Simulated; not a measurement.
# V3Rh, RPBE with spin-orbit coupling: a self-consistent calculation at fixed positions

Program: an electronic-structure code (development build), plane waves with its own PAW datasets. The cell is a known structure type with other elements put in, at an estimated volume. It was generated, and needn't be a real material.

## Input

Lengths are in Å, energies in eV and positions fractional. Keys for the starting density, mixing and convergence are left out.

```yaml
crystal:
  lattice:
    - [3.817226, 0.0, 0.0]
    - [0.0, 3.817226, 0.0]
    - [0.0, 0.0, 3.817226]
  atoms:
    - { symbol: V, position: [0.0, 0.5, 0.5] }
    - { symbol: V, position: [0.5, 0.0, 0.5] }
    - { symbol: V, position: [0.5, 0.5, 0.0] }
    - { symbol: Rh, position: [0.0, 0.0, 0.0] }
kpoints:
  mp_grid: { grid: [5, 5, 5], shift: [0.5, 0.5, 0.5] }
magnetization:
  noncollinear: true
  spin_orbit: true
scf:
  occupations: { method: fermi_dirac }
hamiltonian:
  pseudopotentials: { kind: paw_fr }
  xc: rpbe
basis:
  ecutwfc: 420
```

## Result

- Free energy: -15163.3055 eV per cell, -3790.8264 eV per atom (its zero depends on the PAW datasets)
- Energy extrapolated to zero smearing: -15163.1820 eV per cell
- Valence electrons: 56
- k-points at the start of the run: 10
- Spin: spinor wavefunctions, with every site's spin moment under 0.01 μB

Electrons near each atom are the smooth valence density's integral over a sphere (radii in Å: V 1.40, Rh 1.40). The spheres may overlap, only waves up to 11 Å⁻¹ are summed, and the values aren't ionic charges.

| Atom | Electrons |
|---|---|
| V 1 | 12.39 |
| V 2 | 12.39 |
| V 3 | 12.39 |
| Rh 4 | 16.51 |

Long-wave Fourier components of the smooth valence density, as the integral over the cell of the density times exp(-iG·r), in electrons:

| h k l | d, Å | Re | Im |
|---|---|---|---|
| 0 0 1 | 3.817 | 2.92 | 0.00 |
| 0 1 0 | 3.817 | 2.92 | 0.00 |
| 1 0 0 | 3.817 | 2.92 | 0.00 |
| 0 1 1 | 2.699 | 2.07 | 0.00 |
| 0 1 -1 | 2.699 | 2.07 | 0.00 |
| 1 0 1 | 2.699 | 2.07 | 0.00 |
| 1 0 -1 | 2.699 | 2.07 | 0.00 |
| 1 1 0 | 2.699 | 2.07 | 0.00 |
| 1 -1 0 | 2.699 | 2.07 | 0.00 |
| 1 1 1 | 2.204 | 26.5 | 0.00 |
| 1 1 -1 | 2.204 | 26.5 | 0.00 |
| 1 -1 1 | 2.204 | 26.5 | 0.00 |
| 1 -1 -1 | 2.204 | 26.5 | 0.00 |
| 0 0 2 | 1.909 | 22.1 | 0.00 |

This state isn't known to be the ground state.
